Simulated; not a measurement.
# Ga5H9, r2SCAN: a self-consistent calculation at fixed positions

Program: an electronic-structure code (development build), plane waves with its own PAW datasets. The cell is a known structure type with other elements put in, at an estimated volume. It was generated, and needn't be a real material.

## Input

Lengths are in Å, energies in eV and positions fractional. Keys for the starting density, mixing and convergence are left out.

```yaml
crystal:
  lattice:
    - [0.0, 0.0, 6.350812]
    - [4.226005, -4.226005, 3.175406]
    - [4.226005, 4.226005, -3.175406]
  atoms:
    - { symbol: Ga, position: [0.202, 0.0, 0.0] }
    - { symbol: H, position: [0.092, 0.328, 0.328] }
    - { symbol: H, position: [0.42, 0.672, 0.328] }
    - { symbol: H, position: [0.092, 0.672, 0.672] }
    - { symbol: H, position: [0.764, 0.328, 0.672] }
    - { symbol: H, position: [0.427, 0.0, 0.0] }
    - { symbol: Ga, position: [0.0, 0.175, 0.175] }
    - { symbol: Ga, position: [0.175, 0.825, 0.175] }
    - { symbol: Ga, position: [0.0, 0.825, 0.825] }
    - { symbol: Ga, position: [0.825, 0.175, 0.825] }
    - { symbol: H, position: [0.971, 0.0, 0.272] }
    - { symbol: H, position: [0.971, 0.728, 0.0] }
    - { symbol: H, position: [0.699, 0.0, 0.728] }
    - { symbol: H, position: [0.699, 0.272, 0.0] }
kpoints:
  mp_grid: { grid: [4, 3, 3], shift: [0.5, 0.0, 0.0] }
magnetization:
  spin_polarized: false
scf:
  occupations: { method: gaussian, width: 0.0227 }
  lower_state_search: "off"
hamiltonian:
  pseudopotentials: { kind: paw }
  xc: r2scan
basis:
  ecutwfc: 500
```

## Result

- Free energy: -19079.4316 eV per cell, -1362.8165 eV per atom (its zero depends on the PAW datasets)
- Energy extrapolated to zero smearing: -19079.4316 eV per cell
- Valence electrons: 74
- k-points at the start of the run: 12
- Spin: not polarised

Electrons near each atom are the smooth valence density's integral over a sphere (radii in Å: Ga 1.40, H 0.66). The spheres may overlap, only waves up to 11 Å⁻¹ are summed, and the values aren't ionic charges.

| Atom | Electrons |
|---|---|
| Ga 1 | 14.49 |
| H 2 | 0.75 |
| H 3 | 0.75 |
| H 4 | 0.75 |
| H 5 | 0.75 |
| H 6 | 0.73 |
| Ga 7 | 13.85 |
| Ga 8 | 13.85 |
| Ga 9 | 13.85 |
| Ga 10 | 13.85 |
| H 11 | 0.75 |
| H 12 | 0.75 |
| H 13 | 0.75 |
| H 14 | 0.75 |

Long-wave Fourier components of the smooth valence density, as its integral over the cell times exp(-iG·r), in electrons:

| h k l | d, Å | Re | Im |
|---|---|---|---|
| 0 0 1 | 5.976 | 33.5 | 0.00 |
| 0 1 0 | 5.976 | 33.5 | 0.00 |
| 1 0 0 | 5.077 | 37.0 | -9.90 |
| 1 0 -1 | 5.077 | 37.0 | -9.90 |
| 1 1 0 | 5.077 | 37.0 | -9.90 |
| 1 1 -1 | 5.077 | 37.0 | -9.90 |
| 0 1 1 | 4.226 | 20.8 | 0.00 |
| 0 1 -1 | 4.226 | 20.8 | 0.00 |
| 1 0 1 | 3.248 | -1.67 | -8.84 |
| 1 0 -2 | 3.248 | -1.67 | -8.84 |
| 1 1 1 | 3.248 | -1.67 | -8.84 |
| 1 1 -2 | 3.248 | -1.67 | -8.84 |
| 1 2 0 | 3.248 | -1.67 | -8.84 |
| 1 2 -1 | 3.248 | -1.67 | -8.84 |

This state isn't known to be the ground state.
